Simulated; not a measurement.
# Sr2H2Lu2, r2SCAN: a self-consistent calculation at fixed positions

Program: an electronic-structure code (development build), plane waves with its own PAW datasets. The cell is a known structure type with other elements put in, at an estimated volume. It was generated, and needn't be a real material.

## Input

Lengths are in Å, energies in eV and positions fractional. Keys for the starting density, mixing and convergence are left out.

```yaml
crystal:
  lattice:
    - [4.160561, 0.0, 0.0]
    - [0.0, 4.160561, 0.0]
    - [0.0, 0.0, 7.129876]
  atoms:
    - { symbol: Sr, position: [0.0, 0.5, 0.155] }
    - { symbol: Sr, position: [0.5, 0.0, 0.845] }
    - { symbol: H, position: [0.0, 0.0, 0.0] }
    - { symbol: H, position: [0.5, 0.5, 0.0] }
    - { symbol: Lu, position: [0.0, 0.5, 0.68] }
    - { symbol: Lu, position: [0.5, 0.0, 0.32] }
kpoints:
  mp_grid: { grid: [4, 4, 3], shift: [0.0, 0.0, 0.5] }
magnetization:
  spin_polarized: false
scf:
  occupations: { method: fermi_dirac }
  lower_state_search: "off"
hamiltonian:
  pseudopotentials: { kind: paw }
  xc: r2scan
basis:
  ecutwfc: 500
```

## Result

- Free energy: -36626.3727 eV per cell, -6104.3954 eV per atom (its zero depends on the PAW datasets)
- Energy extrapolated to zero smearing: -36626.2836 eV per cell
- Valence electrons: 72
- k-points at the start of the run: 12
- Spin: not polarised

Electrons near each atom are the smooth valence density's integral over a sphere (radii in Å: Sr 1.40, H 0.66, Lu 1.40). The spheres may overlap, only waves up to 11 Å⁻¹ are summed, and the values aren't ionic charges.

| Atom | Electrons |
|---|---|
| Sr 1 | 8.33 |
| Sr 2 | 8.33 |
| H 3 | 0.65 |
| H 4 | 0.65 |
| Lu 5 | 22.80 |
| Lu 6 | 22.80 |

Long-wave Fourier components of the smooth valence density, as its integral over the cell times exp(-iG·r), in electrons:

| h k l | d, Å | Re | Im |
|---|---|---|---|
| 0 0 1 | 7.130 | -8.22 | 0.00 |
| 0 1 1 | 3.594 | 0.00 | -24.7 |
| 0 1 -1 | 3.594 | 0.00 | 24.7 |
| 1 0 1 | 3.594 | 0.00 | 24.7 |
| 1 0 -1 | 3.594 | 0.00 | -24.7 |
| 0 0 2 | 3.565 | -26.1 | 0.00 |
| 1 1 0 | 2.942 | -41.3 | 0.00 |
| 1 -1 0 | 2.942 | -41.3 | 0.00 |
| 1 1 1 | 2.720 | 10.3 | 0.00 |
| 1 1 -1 | 2.720 | 10.3 | 0.00 |
| 1 -1 1 | 2.720 | 10.3 | 0.00 |
| 1 -1 -1 | 2.720 | 10.3 | 0.00 |
| 0 1 2 | 2.707 | 0.00 | 32.2 |
| 0 1 -2 | 2.707 | 0.00 | -32.2 |

This state isn't known to be the ground state.
